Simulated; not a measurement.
# SOCH4, r2SCAN: a self-consistent calculation at fixed positions

Program: an electronic-structure code (development build), plane waves with its own PAW datasets. The system is an isolated atom, molecule or cluster in a periodic box.

## Input

Lengths are in Å, energies in eV and positions fractional. Keys for the starting density, mixing and convergence are left out.

```yaml
crystal:
  lattice:
    - [10.349223, 0.0, 0.0]
    - [0.0, 10.094705, 0.0]
    - [0.0, 0.0, 12.614445]
  atoms:
    - { symbol: S, position: [0.593889902, 0.479622895, 0.520703595] }
    - { symbol: O, position: [0.491787258, 0.572192036, 0.594933264] }
    - { symbol: C, position: [0.482855386, 0.477380288, 0.403546854] }
    - { symbol: H, position: [0.526407933, 0.567279218, 0.666816581] }
    - { symbol: H, position: [0.534960322, 0.453964153, 0.333183419] }
    - { symbol: H, position: [0.471994683, 0.58365064, 0.383385088] }
    - { symbol: H, position: [0.406110098, 0.41634936, 0.410859867] }
kpoints:
  mp_grid: { grid: [1, 1, 1], shift: [0.0, 0.0, 0.0] }
magnetization:
  spin_polarized: false
scf:
  occupations: { method: fermi_dirac }
  lower_state_search: "off"
hamiltonian:
  pseudopotentials: { kind: paw }
  xc: r2scan
total_charge: -1
basis:
  ecutwfc: 500
```

## Result

- Free energy: -1789.7757 eV per cell, -255.6822 eV per atom (its zero depends on the PAW datasets)
- Energy extrapolated to zero smearing: -1789.6885 eV per cell
- Valence electrons: 21
- k-points at the start of the run: 1
- Spin: not polarised

Electrons near each atom are the smooth valence density's integral over a sphere (radii in Å: S 1.32, O 0.95, C 1.06, H 0.66). The spheres may overlap, only waves up to 11 Å⁻¹ are summed, and the values aren't ionic charges.

| Atom | Electrons |
|---|---|
| S 1 | 5.77 |
| O 2 | 5.89 |
| C 3 | 4.55 |
| H 4 | 1.03 |
| H 5 | 0.91 |
| H 6 | 0.85 |
| H 7 | 0.98 |

Long-wave Fourier components of the smooth valence density, as its integral over the cell times exp(-iG·r), in electrons:

| h k l | d, Å | Re | Im |
|---|---|---|---|
| 0 0 1 | 12.614 | -16.2 | 0.78 |
| 1 0 0 | 10.349 | -17.9 | 2.09 |
| 0 1 0 | 10.095 | -18.0 | 1.47 |
| 1 0 1 | 8.001 | 13.8 | -2.75 |
| 1 0 -1 | 8.001 | 15.2 | -1.30 |
| 0 1 1 | 7.882 | 12.6 | -1.55 |
| 0 1 -1 | 7.882 | 16.8 | -0.53 |
| 1 1 0 | 7.226 | 16.3 | -3.54 |
| 1 -1 0 | 7.226 | 15.8 | -0.35 |
| 0 0 2 | 6.307 | 7.95 | -1.59 |
| 1 1 1 | 6.270 | -10.6 | 3.68 |
| 1 1 -1 | 6.270 | -15.9 | 2.43 |
| 1 -1 1 | 6.270 | -14.1 | 1.02 |
| 1 -1 -1 | 6.270 | -11.4 | 0.42 |

This state isn't known to be the ground state.
